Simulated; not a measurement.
# Pa, a composed functional: a self-consistent calculation at fixed positions

Program: an electronic-structure code (development build), plane waves with its own PAW datasets. The cell is a known structure type with other elements put in, then strained and with its atoms displaced. It was generated, and needn't be a real material.

## Input

Lengths are in Å, energies in eV and positions fractional. Keys for the starting density, mixing and convergence are left out.

```yaml
crystal:
  lattice:
    - [-1.792351, 1.850668, 1.795619]
    - [1.866165, -1.866237, 1.885002]
    - [1.797542, 1.871429, -1.811188]
  atoms:
    - { symbol: Pa, position: [0.99371, 0.991178, 0.999629] }
kpoints:
  mp_grid: { grid: [7, 7, 7], shift: [0.5, 0.0, 0.5] }
magnetization:
  spin_polarized: false
scf:
  occupations: { method: fermi_dirac, width: 0.1411 }
  lower_state_search: "off"
hamiltonian:
  pseudopotentials: { kind: paw }
  xc: { exchange: rpw86, correlation: lda }
basis:
  ecutwfc: 420
```

## Result

- Free energy: -13852.9617 eV per cell, -13852.9617 eV per atom (its zero depends on the PAW datasets)
- Energy extrapolated to zero smearing: -13852.8638 eV per cell
- Valence electrons: 13
- k-points at the start of the run: 172
- Spin: not polarised

Electrons near each atom are the smooth valence density's integral over a sphere (radii in Å: Pa 1.40). The spheres may overlap, only waves up to 11 Å⁻¹ are summed, and the values aren't ionic charges.

| Atom | Electrons |
|---|---|
| Pa 1 | 10.07 |

Long-wave Fourier components of the smooth valence density, as its integral over the cell times exp(-iG·r), in electrons:

| h k l | d, Å | Re | Im |
|---|---|---|---|
| 0 1 0 | 2.649 | 3.63 | 0.20 |
| 0 1 -1 | 2.627 | 3.57 | 0.19 |
| 0 0 1 | 2.614 | 3.53 | 0.01 |
| 1 -1 0 | 2.606 | 3.50 | -0.06 |
| 1 0 0 | 2.605 | 3.49 | 0.14 |
| 1 0 -1 | 2.544 | 3.30 | 0.12 |
| 1 -1 1 | 1.861 | 1.19 | -0.02 |
| 1 1 -1 | 1.839 | 1.12 | 0.10 |
| 1 -1 -1 | 1.831 | 1.10 | -0.02 |
| 0 2 -1 | 1.528 | 0.30 | 0.03 |
| 1 -2 1 | 1.526 | 0.29 | -0.02 |
| 1 -2 0 | 1.521 | 0.28 | -0.02 |
| 1 1 0 | 1.520 | 0.28 | 0.03 |
| 1 0 1 | 1.520 | 0.28 | 0.01 |

This state isn't known to be the ground state.
